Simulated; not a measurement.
# O2Se6P2, r2SCAN0: a self-consistent calculation at fixed positions

Program: an electronic-structure code (development build), plane waves with its own PAW datasets. The cell is a known structure type with other elements put in, at an estimated volume. It was generated, and needn't be a real material.

## Input

Lengths are in Å, energies in eV and positions fractional. Keys for the starting density, mixing and convergence are left out.

```yaml
crystal:
  lattice:
    - [6.292827, 0.0, 0.0]
    - [-3.146414, 5.449751, 0.0]
    - [0.0, -3.633164, 6.614475]
  atoms:
    - { symbol: O, position: [0.16788, 0.33576, 0.50364] }
    - { symbol: O, position: [0.83212, 0.66424, 0.49636] }
    - { symbol: Se, position: [0.41104, 0.15724, 0.24522] }
    - { symbol: Se, position: [0.08798, 0.49902, 0.24522] }
    - { symbol: Se, position: [0.7462, 0.83418, 0.24522] }
    - { symbol: Se, position: [0.58896, 0.84276, 0.75478] }
    - { symbol: Se, position: [0.91202, 0.50098, 0.75478] }
    - { symbol: Se, position: [0.2538, 0.16582, 0.75478] }
    - { symbol: P, position: [0.44516, 0.89032, 0.33548] }
    - { symbol: P, position: [0.55484, 0.10968, 0.66452] }
kpoints:
  mp_grid: { grid: [2, 2, 2], shift: [0, 0, 0] }
magnetization:
  spin_polarized: false
scf:
  occupations: { method: fermi_dirac }
hamiltonian:
  pseudopotentials: { kind: paw }
  xc: r2scan0
basis:
  ecutwfc: 500
```

## Result

The hybrid ran on the mesh above. Its free energy and density were then corrected to a 4×4×3 mesh, by adding the change that an r2SCAN run showed between the two meshes.

- Free energy: -35503.7710 eV per cell, -3550.3771 eV per atom (its zero depends on the PAW datasets)
- Valence electrons: 118
- k-points at the start of the run: 4
- Spin: not polarised

Electrons near each atom are the smooth valence density's integral over a sphere (radii in Å: O 0.95, Se 1.40, P 1.39). The spheres may overlap, only waves up to 11 Å⁻¹ are summed, and the values aren't ionic charges.

| Atom | Electrons |
|---|---|
| O 1 | 5.24 |
| O 2 | 5.24 |
| Se 3 | 14.86 |
| Se 4 | 14.86 |
| Se 5 | 14.86 |
| Se 6 | 14.86 |
| Se 7 | 14.86 |
| Se 8 | 14.86 |
| P 9 | 5.31 |
| P 10 | 5.31 |

Long-wave Fourier components of the smooth valence density, as its integral over the cell times exp(-iG·r), in electrons:

| h k l | d, Å | Re | Im |
|---|---|---|---|
| 0 0 1 | 6.614 | -12.8 | 0.00 |
| 1 0 0 | 5.255 | -1.62 | 0.00 |
| 1 -1 0 | 5.255 | -1.62 | 0.00 |
| 0 1 -1 | 5.255 | -1.62 | 0.00 |
| 0 1 0 | 4.777 | 0.87 | 0.00 |
| 1 0 -1 | 4.777 | 0.87 | 0.00 |
| 1 -1 1 | 4.777 | 0.87 | 0.00 |
| 0 1 -2 | 3.668 | -5.11 | 0.00 |
| 1 0 1 | 3.668 | -5.11 | 0.00 |
| 1 -1 -1 | 3.668 | -5.11 | 0.00 |
| 0 0 2 | 3.307 | -61.1 | 0.00 |
| 1 -1 2 | 3.208 | 6.04 | 0.00 |
| 0 1 1 | 3.208 | 6.04 | 0.00 |
| 1 0 -2 | 3.208 | 6.04 | 0.00 |

This state isn't known to be the ground state.
